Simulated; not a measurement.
# Ge8Rh2, r2SCAN: a self-consistent calculation at fixed positions

Program: an electronic-structure code (development build), plane waves with its own PAW datasets. The cell is a known structure type with other elements put in, at an estimated volume. It was generated, and needn't be a real material.

## Input

Lengths are in Å, energies in eV and positions fractional. Keys for the starting density, mixing and convergence are left out.

```yaml
crystal:
  lattice:
    - [5.68946795, 0.0, 0.0]
    - [2.84473348, -5.05434126, 0.0]
    - [0.0, 0.0, -5.64256808]
  atoms:
    - { symbol: Ge, position: [0.45454, 0.75338, 0.9199] }
    - { symbol: Ge, position: [0.04546, 0.24662, 0.9199] }
    - { symbol: Ge, position: [0.70792, 0.24662, 0.5801] }
    - { symbol: Ge, position: [0.79208, 0.75338, 0.5801] }
    - { symbol: Ge, position: [0.54546, 0.24662, 0.0801] }
    - { symbol: Ge, position: [0.95454, 0.75338, 0.0801] }
    - { symbol: Ge, position: [0.29208, 0.75338, 0.4199] }
    - { symbol: Ge, position: [0.20792, 0.24662, 0.4199] }
    - { symbol: Rh, position: [0.25, 0.5, 0.75] }
    - { symbol: Rh, position: [0.75, 0.5, 0.25] }
kpoints:
  mp_grid: { grid: [4, 4, 3], shift: [0.0, 0.5, 0.5] }
magnetization:
  spin_polarized: false
scf:
  occupations: { method: fermi_dirac }
  lower_state_search: "off"
hamiltonian:
  pseudopotentials: { kind: paw }
  xc: r2scan
basis:
  ecutwfc: 500
```

## Result

- Free energy: -47253.6616 eV per cell, -4725.3662 eV per atom (its zero depends on the PAW datasets)
- Energy extrapolated to zero smearing: -47253.6160 eV per cell
- Valence electrons: 146
- k-points at the start of the run: 12
- Spin: not polarised

Electrons near each atom are the smooth valence density's integral over a sphere (radii in Å: Ge 1.40, Rh 1.40). The spheres may overlap, only waves up to 11 Å⁻¹ are summed, and the values aren't ionic charges.

| Atom | Electrons |
|---|---|
| Ge 1 | 13.09 |
| Ge 2 | 13.09 |
| Ge 3 | 13.09 |
| Ge 4 | 13.09 |
| Ge 5 | 13.09 |
| Ge 6 | 13.09 |
| Ge 7 | 13.09 |
| Ge 8 | 13.09 |
| Rh 9 | 16.88 |
| Rh 10 | 16.88 |

Long-wave Fourier components of the smooth valence density, as the integral over the cell of the density times exp(-iG·r), in electrons:

| h k l | d, Å | Re | Im |
|---|---|---|---|
| 0 1 0 | 5.054 | -26.5 | 0.00 |
| 1 0 1 | 3.724 | 10.9 | 0.00 |
| 1 0 -1 | 3.724 | -10.9 | 0.00 |
| 1 1 1 | 3.724 | -10.9 | 0.00 |
| 1 1 -1 | 3.724 | 10.9 | 0.00 |
| 2 1 0 | 2.845 | -18.6 | 0.00 |
| 0 0 2 | 2.821 | 19.4 | 0.00 |
| 1 2 1 | 2.579 | 30.7 | 0.00 |
| 1 2 -1 | 2.579 | -30.7 | 0.00 |
| 1 -1 1 | 2.579 | -30.7 | 0.00 |
| 1 -1 -1 | 2.579 | 30.7 | 0.00 |
| 0 2 0 | 2.527 | -51.1 | 0.00 |
| 2 0 0 | 2.479 | -18.5 | 0.00 |
| 2 2 0 | 2.479 | -18.5 | 0.00 |

This state isn't known to be the ground state.
